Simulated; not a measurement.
# Ag2Pb4, r2SCAN: a self-consistent calculation at fixed positions

Program: an electronic-structure code (development build), plane waves with its own PAW datasets. The cell is a known structure type with other elements put in, at an estimated volume, with no exact symmetry. It was generated, and needn't be a real material.

## Input

Lengths are in Å, energies in eV and positions fractional. Keys for the starting density, mixing and convergence are left out.

```yaml
crystal:
  lattice:
    - [-0.00108735, -0.00080872, 5.98287115]
    - [3.66714154, -3.66719887, 2.99126508]
    - [3.66748052, 3.6664505, -2.99259786]
  atoms:
    - { symbol: Ag, position: [0.250702, 0.986713, 0.992678] }
    - { symbol: Ag, position: [0.767548, 0.006227, 0.010259] }
    - { symbol: Pb, position: [0.656037, 0.506875, 0.806573] }
    - { symbol: Pb, position: [0.150914, 0.192843, 0.511538] }
    - { symbol: Pb, position: [0.347451, 0.498471, 0.185555] }
    - { symbol: Pb, position: [0.861263, 0.797838, 0.513218] }
kpoints:
  mp_grid: { grid: [4, 4, 4], shift: [0.0, 0.0, 0.0] }
magnetization:
  spin_polarized: false
scf:
  occupations: { method: fermi_dirac }
  lower_state_search: "off"
hamiltonian:
  pseudopotentials: { kind: paw }
  xc: r2scan
basis:
  ecutwfc: 500
```

## Result

- Free energy: -62891.0940 eV per cell, -10481.8490 eV per atom (its zero depends on the PAW datasets)
- Energy extrapolated to zero smearing: -62891.0463 eV per cell
- Valence electrons: 94
- k-points at the start of the run: 36
- Spin: not polarised

Electrons near each atom are the smooth valence density's integral over a sphere (radii in Å: Ag 1.40, Pb 1.40). The spheres may overlap, only waves up to 11 Å⁻¹ are summed, and the values aren't ionic charges.

| Atom | Electrons |
|---|---|
| Ag 1 | 18.02 |
| Ag 2 | 18.02 |
| Pb 3 | 11.96 |
| Pb 4 | 11.97 |
| Pb 5 | 11.97 |
| Pb 6 | 11.97 |

Long-wave Fourier components of the smooth valence density, as its integral over the cell times exp(-iG·r), in electrons:

| h k l | d, Å | Re | Im |
|---|---|---|---|
| 0 1 0 | 5.186 | 17.8 | 1.30 |
| 0 0 1 | 5.185 | 18.9 | 1.61 |
| 1 0 -1 | 4.637 | -1.19 | -0.91 |
| 1 1 -1 | 4.636 | 1.33 | 1.38 |
| 1 1 0 | 4.635 | 3.52 | -0.34 |
| 1 0 0 | 4.635 | 2.66 | -0.45 |
| 0 1 1 | 3.667 | 15.5 | 0.61 |
| 0 1 -1 | 3.666 | 16.7 | 0.54 |
| 2 1 -1 | 2.991 | 4.69 | 1.60 |
| 1 -1 -1 | 2.877 | -22.7 | 0.12 |
| 1 0 -2 | 2.877 | 21.1 | 0.22 |
| 1 1 -2 | 2.876 | -21.6 | -0.09 |
| 1 2 -1 | 2.876 | 25.2 | 0.75 |
| 1 2 0 | 2.876 | -17.0 | 0.00 |

This state isn't known to be the ground state.
